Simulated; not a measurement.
# GdCl2Pb, r2SCAN with spin-orbit coupling: a self-consistent calculation at fixed positions

Program: an electronic-structure code (development build), plane waves with its own PAW datasets. The cell is a known structure type with other elements put in, at an estimated volume. It was generated, and needn't be a real material.

## Input

Lengths are in Å, energies in eV and positions fractional. Keys for the starting density, mixing and convergence are left out.

```yaml
crystal:
  lattice:
    - [4.2616, 0.0, 0.0]
    - [-2.1308, 3.690658, 0.0]
    - [0.0, -2.460435, 7.054248]
  atoms:
    - { symbol: Gd, position: [0.0, 0.0, 0.0], spin: 7, spin_axis: [1.0, 0.0, 0.0] }
    - { symbol: Cl, position: [0.259, 0.518, 0.777] }
    - { symbol: Cl, position: [0.741, 0.482, 0.223] }
    - { symbol: Pb, position: [0.5, 0.0, 0.5] }
kpoints:
  mp_grid: { grid: [5, 5, 3], shift: [0.0, 0.0, 0.0] }
magnetization:
  noncollinear: true
  spin_orbit: true
scf:
  occupations: { method: cold, width: 0.0133 }
hamiltonian:
  pseudopotentials: { kind: paw_fr }
  xc: r2scan
basis:
  ecutwfc: 500
```

## Result

- Free energy: -23385.3392 eV per cell, -5846.3348 eV per atom (its zero depends on the PAW datasets)
- Energy extrapolated to zero smearing: -23385.3392 eV per cell
- Valence electrons: 46
- k-points at the start of the run: 24
- Spin: spinor wavefunctions
- Total spin moment of the cell: about (7.9, 0.0, 0.0) μB

Electrons near each atom are the smooth valence density's integral over a sphere (radii in Å: Gd 1.40, Cl 1.28, Pb 1.40). The spheres may overlap, only waves up to 11 Å⁻¹ are summed, and the values aren't ionic charges. The spin moments are the program's own, under a smooth weight round each atom that overlaps its neighbours', so an atom can show some of a neighbour's spin and they needn't add up to the total.

| Atom | Electrons | Spin moment (x, y, z), μB |
|---|---|---|
| Gd 1 | 15.62 | 6.90, 0.00, 0.00 |
| Cl 2 | 6.26 | 0.03, 0.00, 0.00 |
| Cl 3 | 6.26 | 0.03, 0.00, 0.00 |
| Pb 4 | 11.99 | 0.01, 0.00, 0.00 |

Long-wave Fourier components of the smooth valence density, as its integral over the cell times exp(-iG·r), in electrons:

| h k l | d, Å | Re | Im |
|---|---|---|---|
| 0 0 1 | 7.054 | 5.59 | 0.00 |
| 0 1 -1 | 3.636 | 2.53 | 0.00 |
| 1 0 0 | 3.636 | 2.53 | 0.00 |
| 1 -1 0 | 3.636 | 2.53 | 0.00 |
| 0 0 2 | 3.527 | 12.5 | 0.00 |
| 0 1 0 | 3.485 | 11.9 | 0.00 |
| 1 0 -1 | 3.485 | 11.9 | 0.00 |
| 1 -1 1 | 3.485 | 11.9 | 0.00 |
| 0 1 -2 | 3.027 | 24.9 | 0.00 |
| 1 0 1 | 3.027 | 24.9 | 0.00 |
| 1 -1 -1 | 3.027 | 24.9 | 0.00 |
| 0 1 1 | 2.782 | 1.03 | 0.00 |
| 1 0 -2 | 2.782 | 1.03 | 0.00 |
| 1 -1 2 | 2.782 | 1.03 | 0.00 |

This state isn't known to be the ground state.
